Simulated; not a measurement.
# La2O2F2, a composed functional: a self-consistent calculation at fixed positions

Program: an electronic-structure code (development build), plane waves with its own PAW datasets. The cell matches entry 9009071 of the Crystallography Open Database, at 0.992 times its volume per atom.

## Input

Lengths are in Å, energies in eV and positions fractional. Keys for the starting density, mixing and convergence are left out.

```yaml
crystal:
  lattice:
    - [2.01979162, 1.16612427, 6.71834247]
    - [-2.01979162, 1.16612427, 6.71834247]
    - [0.0, -2.33225852, 6.71834247]
  atoms:
    - { symbol: La, position: [0.242, 0.242, 0.242] }
    - { symbol: La, position: [0.758, 0.758, 0.758] }
    - { symbol: O, position: [0.37, 0.37, 0.37] }
    - { symbol: O, position: [0.63, 0.63, 0.63] }
    - { symbol: F, position: [0.122, 0.122, 0.122] }
    - { symbol: F, position: [0.878, 0.878, 0.878] }
kpoints:
  mp_grid: { grid: [5, 5, 5], shift: [0.5, 0.5, 0.5] }
magnetization:
  spin_polarized: false
scf:
  occupations: { method: cold, width: 0.0625 }
  lower_state_search: "off"
hamiltonian:
  pseudopotentials: { kind: paw }
  xc: { exchange: rpw86, correlation: pbe }
basis:
  ecutwfc: 420
```

## Result

- Free energy: -15400.6376 eV per cell, -2566.7729 eV per atom (its zero depends on the PAW datasets)
- Energy extrapolated to zero smearing: -15400.6376 eV per cell
- Valence electrons: 48
- k-points at the start of the run: 19
- Spin: not polarised

Electrons near each atom are the smooth valence density's integral over a sphere (radii in Å: La 1.40, O 0.95, F 0.96). The spheres may overlap, only waves up to 11 Å⁻¹ are summed, and the values aren't ionic charges.

| Atom | Electrons |
|---|---|
| La 1 | 8.21 |
| La 2 | 8.21 |
| O 3 | 5.58 |
| O 4 | 5.58 |
| F 5 | 6.78 |
| F 6 | 6.78 |

Long-wave Fourier components of the smooth valence density, as its integral over the cell times exp(-iG·r), in electrons:

| h k l | d, Å | Re | Im |
|---|---|---|---|
| 1 1 1 | 6.718 | -2.30 | 0.00 |
| 0 1 0 | 3.447 | 2.12 | 0.00 |
| 1 0 0 | 3.447 | 2.12 | 0.00 |
| 0 0 1 | 3.447 | 2.12 | 0.00 |
| 2 2 2 | 3.359 | -8.77 | 0.00 |
| 0 1 1 | 3.305 | -9.55 | 0.00 |
| 1 1 0 | 3.305 | -9.55 | 0.00 |
| 1 0 1 | 3.305 | -9.55 | 0.00 |
| 1 2 1 | 2.874 | -12.2 | 0.00 |
| 1 1 2 | 2.874 | -12.2 | 0.00 |
| 2 1 1 | 2.874 | -12.2 | 0.00 |
| 1 2 2 | 2.642 | -1.12 | 0.00 |
| 2 2 1 | 2.642 | -1.12 | 0.00 |
| 2 1 2 | 2.642 | -1.12 | 0.00 |

This state isn't known to be the ground state.
